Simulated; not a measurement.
# O4Gd2Na2, r2SCAN: a self-consistent calculation at fixed positions

Program: an electronic-structure code (development build), plane waves with its own PAW datasets. The cell is a slab in vacuum. It was generated, and needn't be a real material.

## Input

Lengths are in Å, energies in eV and positions fractional. Keys for the starting density, mixing and convergence are left out.

```yaml
crystal:
  lattice:
    - [4.728317, 0.0, 0.0]
    - [0.130796, 4.662025, 0.0]
    - [0.0, 0.0, 20.52029124]
  atoms:
    - { symbol: O, position: [0.580454, 0.362128, 0.44518614], spin: 0.0 }
    - { symbol: O, position: [0.636504, 0.877979, 0.58577586], spin: 0.0 }
    - { symbol: O, position: [0.146152, 0.408798, 0.53470234], spin: 0.0 }
    - { symbol: O, position: [0.106643, 0.849773, 0.41422414], spin: 0.0 }
    - { symbol: Gd, position: [0.617367, 0.381931, 0.58152689], spin: 7.0 }
    - { symbol: Gd, position: [0.07542, 0.417161, 0.4354462], spin: 7.0 }
    - { symbol: Na, position: [0.143264, 0.875891, 0.57617547], spin: 0.0 }
    - { symbol: Na, position: [0.650597, 0.880364, 0.44425776], spin: 0.0 }
kpoints:
  mp_grid: { grid: [4, 4, 1], shift: [0.5, 0.5, 0.0] }
magnetization:
  spin_polarized: true
scf:
  occupations: { method: methfessel_paxton, width: 0.2591 }
hamiltonian:
  pseudopotentials: { kind: paw }
  xc: r2scan
efield:
  axis: 3
  dipole_correction: true
basis:
  ecutwfc: 500
```

## Result

- Free energy: -23952.1292 eV per cell, -2994.0162 eV per atom (its zero depends on the PAW datasets)
- Energy extrapolated to zero smearing: -23952.1294 eV per cell
- Valence electrons: 78
- k-points at the start of the run: 8
- Spin: collinear
- Total spin moment of the cell: about 14.0 μB

Electrons near each atom are the smooth valence density's integral over a sphere (radii in Å: O 0.95, Gd 1.40, Na 1.40). The spheres may overlap, only waves up to 11 Å⁻¹ are summed, and the values aren't ionic charges. The spin moments are the program's own, from other spheres that don't overlap.

| Atom | Electrons | Spin moment, μB |
|---|---|---|
| O 1 | 5.61 | -0.07 |
| O 2 | 5.63 | -0.02 |
| O 3 | 5.69 | -0.04 |
| O 4 | 5.64 | -0.10 |
| Gd 5 | 15.57 | 6.88 |
| Gd 6 | 15.97 | 6.73 |
| Na 7 | 8.38 | 0.00 |
| Na 8 | 8.46 | 0.00 |

Long-wave Fourier components of the smooth valence density, as the integral over the cell of the density times exp(-iG·r), in electrons:

| h k l | d, Å | Re | Im |
|---|---|---|---|
| 0 0 1 | 20.520 | -69.8 | 1.90 |
| 0 0 2 | 10.260 | 47.7 | -2.23 |
| 0 0 3 | 6.840 | -18.5 | 0.36 |
| 0 0 4 | 5.130 | -10.1 | 3.25 |
| 1 0 0 | 4.726 | 1.57 | 2.22 |
| 0 1 0 | 4.662 | -11.7 | -4.08 |
| 1 0 1 | 4.606 | -5.88 | -9.40 |
| 1 0 -1 | 4.606 | 2.45 | 6.10 |
| 0 1 1 | 4.546 | 11.7 | 5.07 |
| 0 1 -1 | 4.546 | 10.4 | 3.19 |
| 1 0 2 | 4.293 | 8.37 | 12.9 |
| 1 0 -2 | 4.293 | -4.31 | -12.5 |
| 0 1 2 | 4.244 | -10.1 | -5.99 |
| 0 1 -2 | 4.244 | -8.18 | -2.40 |

This state isn't known to be the ground state.
